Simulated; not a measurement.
# Li2V2Cu2O8, PBE +U: a self-consistent calculation at fixed positions

Program: an electronic-structure code (development build), plane waves with its own PAW datasets. The cell is a known structure type with other elements put in, at an estimated volume. It was generated, and needn't be a real material.

## Input

Lengths are in Å, energies in eV and positions fractional. Keys for the starting density, mixing and convergence are left out.

```yaml
crystal:
  lattice:
    - [0.0, 5.77917909, 0.0]
    - [5.63293373, 0.0, 0.0]
    - [2.81646686, 2.88958955, -4.3565201]
  atoms:
    - { symbol: Li, position: [0.0, 0.0, 0.5] }
    - { symbol: Li, position: [0.0, 0.5, 0.5] }
    - { symbol: V, position: [0.0, 0.0, 0.0], spin: -2.0 }
    - { symbol: V, position: [0.5, 0.0, 0.0], spin: -2.0 }
    - { symbol: Cu, position: [0.636, 0.386, 0.228], spin: 1.0 }
    - { symbol: Cu, position: [0.364, 0.614, 0.772], spin: 1.0 }
    - { symbol: O, position: [0.2912, 0.2748, 0.4504] }
    - { symbol: O, position: [0.7584, 0.2748, 0.4504] }
    - { symbol: O, position: [0.7088, 0.7252, 0.5496] }
    - { symbol: O, position: [0.2416, 0.7252, 0.5496] }
    - { symbol: O, position: [0.2493, 0.2345, 0.0014] }
    - { symbol: O, position: [0.2493, 0.7641, 0.0014] }
    - { symbol: O, position: [0.7507, 0.2359, 0.9986] }
    - { symbol: O, position: [0.7507, 0.7655, 0.9986] }
kpoints:
  mp_grid: { grid: [4, 4, 4], shift: [0.0, 0.0, 0.0] }
magnetization:
  spin_polarized: true
scf:
  occupations: { method: cold, width: 0.0401 }
hamiltonian:
  pseudopotentials: { kind: paw }
  xc: pbe
  hubbard:
    projectors: all-electron-ortho-atomic
    sites:
      - { species: Cu, l: d, u_eff: 3.14 }
      - { species: V, l: d, u_eff: 6.31 }
basis:
  ecutwfc: 420
```

## Result

- Free energy: -24008.5628 eV per cell, -1714.8973 eV per atom (its zero depends on the PAW datasets)
- Energy extrapolated to zero smearing: -24008.5627 eV per cell
- Valence electrons: 118
- k-points at the start of the run: 36 (the crystal's symmetry wasn't imposed)
- Spin: collinear
- Total spin moment of the cell: about 2.0 μB

Electrons near each atom are the smooth valence density's integral over a sphere (radii in Å: Li 1.40, V 1.40, Cu 1.40, O 0.95). The spheres may overlap, only waves up to 11 Å⁻¹ are summed, and the values aren't ionic charges. The spin moments are the program's own, from other spheres that don't overlap.

| Atom | Electrons | Spin moment, μB |
|---|---|---|
| Li 1 | 3.27 | 0.01 |
| Li 2 | 3.27 | 0.01 |
| V 3 | 12.57 | -1.48 |
| V 4 | 12.57 | -1.48 |
| Cu 5 | 20.96 | 0.90 |
| Cu 6 | 20.96 | 0.90 |
| O 7 | 5.65 | 0.55 |
| O 8 | 5.65 | 0.55 |
| O 9 | 5.65 | 0.55 |
| O 10 | 5.65 | 0.55 |
| O 11 | 5.78 | 0.24 |
| O 12 | 5.78 | 0.24 |
| O 13 | 5.78 | 0.24 |
| O 14 | 5.78 | 0.24 |

Long-wave Fourier components of the smooth valence density, as its integral over the cell times exp(-iG·r), in electrons:

| h k l | d, Å | Re | Im |
|---|---|---|---|
| 1 0 1 | 4.816 | 19.4 | 0.00 |
| 1 0 0 | 4.816 | -19.4 | 0.00 |
| 0 1 0 | 4.731 | -5.74 | 0.00 |
| 0 1 1 | 4.731 | -5.74 | 0.00 |
| 0 0 1 | 4.356 | 21.1 | 0.00 |
| 1 -1 1 | 2.960 | -28.7 | 0.00 |
| 1 1 0 | 2.960 | 28.7 | 0.00 |
| 1 1 2 | 2.960 | -28.7 | 0.00 |
| 1 -1 -1 | 2.960 | 28.7 | 0.00 |
| 2 0 1 | 2.890 | -16.5 | 0.00 |
| 0 2 1 | 2.817 | 39.9 | 0.00 |
| 1 0 2 | 2.595 | 24.0 | 0.00 |
| 1 0 -1 | 2.595 | -24.0 | 0.00 |
| 0 1 -1 | 2.581 | 38.0 | 0.00 |

This state isn't known to be the ground state.
